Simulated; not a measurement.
# Ga12Y2, PBE: a self-consistent calculation at fixed positions

Program: an electronic-structure code (development build), plane waves with its own PAW datasets. The cell is disordered. It was generated, and needn't be a real material.

## Input

Lengths are in Å, energies in eV and positions fractional. Keys for the starting density, mixing and convergence are left out.

```yaml
crystal:
  lattice:
    - [5.662235, -0.941666, 1.01974]
    - [0.359087, 7.375456, -1.096912]
    - [0.825524, 0.124927, 6.737796]
  atoms:
    - { symbol: Ga, position: [0.776762, 0.043236, 0.735315] }
    - { symbol: Ga, position: [0.676985, 0.401857, 0.682653] }
    - { symbol: Ga, position: [0.831634, 0.195746, 0.110543] }
    - { symbol: Ga, position: [0.356776, 0.155598, 0.885681] }
    - { symbol: Ga, position: [0.827182, 0.511771, 0.3143] }
    - { symbol: Ga, position: [0.126511, 0.298841, 0.68418] }
    - { symbol: Ga, position: [0.172659, 0.891195, 0.690882] }
    - { symbol: Ga, position: [0.538611, 0.410201, 0.087603] }
    - { symbol: Ga, position: [0.214317, 0.572367, 0.933041] }
    - { symbol: Ga, position: [0.49056, 0.668111, 0.581157] }
    - { symbol: Ga, position: [0.260992, 0.643912, 0.303341] }
    - { symbol: Ga, position: [0.578655, 0.015914, 0.44265] }
    - { symbol: "Y", position: [0.756165, 0.787397, 0.046991] }
    - { symbol: "Y", position: [0.135057, 0.03132, 0.311041] }
kpoints:
  mp_grid: { grid: [3, 3, 3], shift: [0.5, 0.5, 0.0] }
magnetization:
  spin_polarized: false
scf:
  occupations: { method: fermi_dirac }
  lower_state_search: "off"
hamiltonian:
  pseudopotentials: { kind: paw }
  xc: pbe
basis:
  ecutwfc: 420
```

## Result

- Free energy: -53093.7462 eV per cell, -3792.4104 eV per atom (its zero depends on the PAW datasets)
- Energy extrapolated to zero smearing: -53093.6192 eV per cell
- Valence electrons: 178
- k-points at the start of the run: 14
- Spin: not polarised

Electrons near each atom are the smooth valence density's integral over a sphere (radii in Å: Ga 1.40, Y 1.40). The spheres may overlap, only waves up to 11 Å⁻¹ are summed, and the values aren't ionic charges.

| Atom | Electrons |
|---|---|
| Ga 1 | 12.19 |
| Ga 2 | 12.02 |
| Ga 3 | 12.08 |
| Ga 4 | 12.25 |
| Ga 5 | 12.16 |
| Ga 6 | 12.06 |
| Ga 7 | 12.20 |
| Ga 8 | 12.23 |
| Ga 9 | 12.01 |
| Ga 10 | 12.13 |
| Ga 11 | 12.16 |
| Ga 12 | 12.11 |
| Y 13 | 8.92 |
| Y 14 | 8.90 |

Long-wave Fourier components of the smooth valence density, as its integral over the cell times exp(-iG·r), in electrons:

| h k l | d, Å | Re | Im |
|---|---|---|---|
| 0 1 0 | 7.366 | -4.73 | -9.63 |
| 0 0 1 | 6.476 | -0.80 | 11.8 |
| 1 0 0 | 5.548 | -10.9 | 1.41 |
| 0 1 -1 | 5.086 | -19.9 | -25.9 |
| 1 0 1 | 4.943 | 16.0 | -2.77 |
| 1 -1 0 | 4.683 | -7.18 | 5.61 |
| 0 1 1 | 4.668 | 2.18 | -1.33 |
| 1 -1 1 | 4.453 | 6.40 | 4.90 |
| 1 1 0 | 4.217 | 23.2 | -1.95 |
| 1 1 1 | 3.826 | -0.32 | 20.2 |
| 1 0 -1 | 3.734 | -6.98 | 1.51 |
| 0 2 0 | 3.683 | 17.2 | -16.0 |
| 1 -1 -1 | 3.362 | 13.1 | -14.1 |
| 0 2 -1 | 3.327 | 2.01 | 3.56 |

This state isn't known to be the ground state.
